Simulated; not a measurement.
# Co3S2Sn2, PBE: a self-consistent calculation at fixed positions

Program: an electronic-structure code (development build), plane waves with its own PAW datasets. The cell is strained, with displaced atoms. It was generated, and needn't be a real material.

## Input

Lengths are in Å, energies in eV and positions fractional. Keys for the starting density, mixing and convergence are left out.

```yaml
crystal:
  lattice:
    - [2.682718, 4.656194, 0.003649]
    - [-2.661368, 4.643867, -0.018378]
    - [0.010874, -3.106962, 4.337887]
  atoms:
    - { symbol: Co, position: [0.018663, 0.043405, 0.524415] }
    - { symbol: Co, position: [0.491516, 0.974732, 0.530849] }
    - { symbol: Co, position: [0.962751, 0.525291, 0.515318] }
    - { symbol: S, position: [0.355365, 0.252866, 0.87731] }
    - { symbol: S, position: [0.750428, 0.735929, 0.157655] }
    - { symbol: Sn, position: [0.504023, 0.477464, 0.511377] }
    - { symbol: Sn, position: [0.075652, 0.018685, 0.075294] }
kpoints:
  mp_grid: { grid: [4, 4, 4], shift: [0.5, 0.0, 0.0] }
magnetization:
  spin_polarized: false
scf:
  occupations: { method: fermi_dirac }
  lower_state_search: "off"
hamiltonian:
  pseudopotentials: { kind: paw }
  xc: pbe
basis:
  ecutwfc: 420
```

## Result

- Free energy: -29231.2451 eV per cell, -4175.8922 eV per atom (its zero depends on the PAW datasets)
- Energy extrapolated to zero smearing: -29231.1456 eV per cell
- Valence electrons: 91
- k-points at the start of the run: 32
- Spin: not polarised

Electrons near each atom are the smooth valence density's integral over a sphere (radii in Å: Co 1.39, S 1.32, Sn 1.40). The spheres may overlap, only waves up to 11 Å⁻¹ are summed, and the values aren't ionic charges.

| Atom | Electrons |
|---|---|
| Co 1 | 17.29 |
| Co 2 | 17.56 |
| Co 3 | 16.96 |
| S 4 | 5.89 |
| S 5 | 5.48 |
| Sn 6 | 12.34 |
| Sn 7 | 12.36 |

Long-wave Fourier components of the smooth valence density, as its integral over the cell times exp(-iG·r), in electrons:

| h k l | d, Å | Re | Im |
|---|---|---|---|
| 1 1 -1 | 4.383 | 11.3 | 9.01 |
| 1 0 0 | 4.380 | 10.5 | -2.76 |
| 0 1 0 | 4.345 | 13.7 | -2.02 |
| 0 0 1 | 4.333 | -39.3 | 1.86 |
| 0 1 -1 | 3.784 | -0.19 | 0.57 |
| 1 1 0 | 3.776 | -3.32 | -11.7 |
| 1 0 -1 | 3.768 | -0.78 | 0.31 |
| 2 1 -1 | 2.687 | 6.01 | -1.57 |
| 1 2 -1 | 2.676 | 5.78 | 12.0 |
| 1 -1 0 | 2.672 | 6.63 | -6.72 |
| 1 0 1 | 2.669 | 2.05 | -7.68 |
| 1 1 -2 | 2.668 | 6.72 | -6.63 |
| 0 1 1 | 2.648 | 5.06 | -1.35 |
| 2 2 -1 | 2.287 | -28.9 | -8.30 |

This state isn't known to be the ground state.
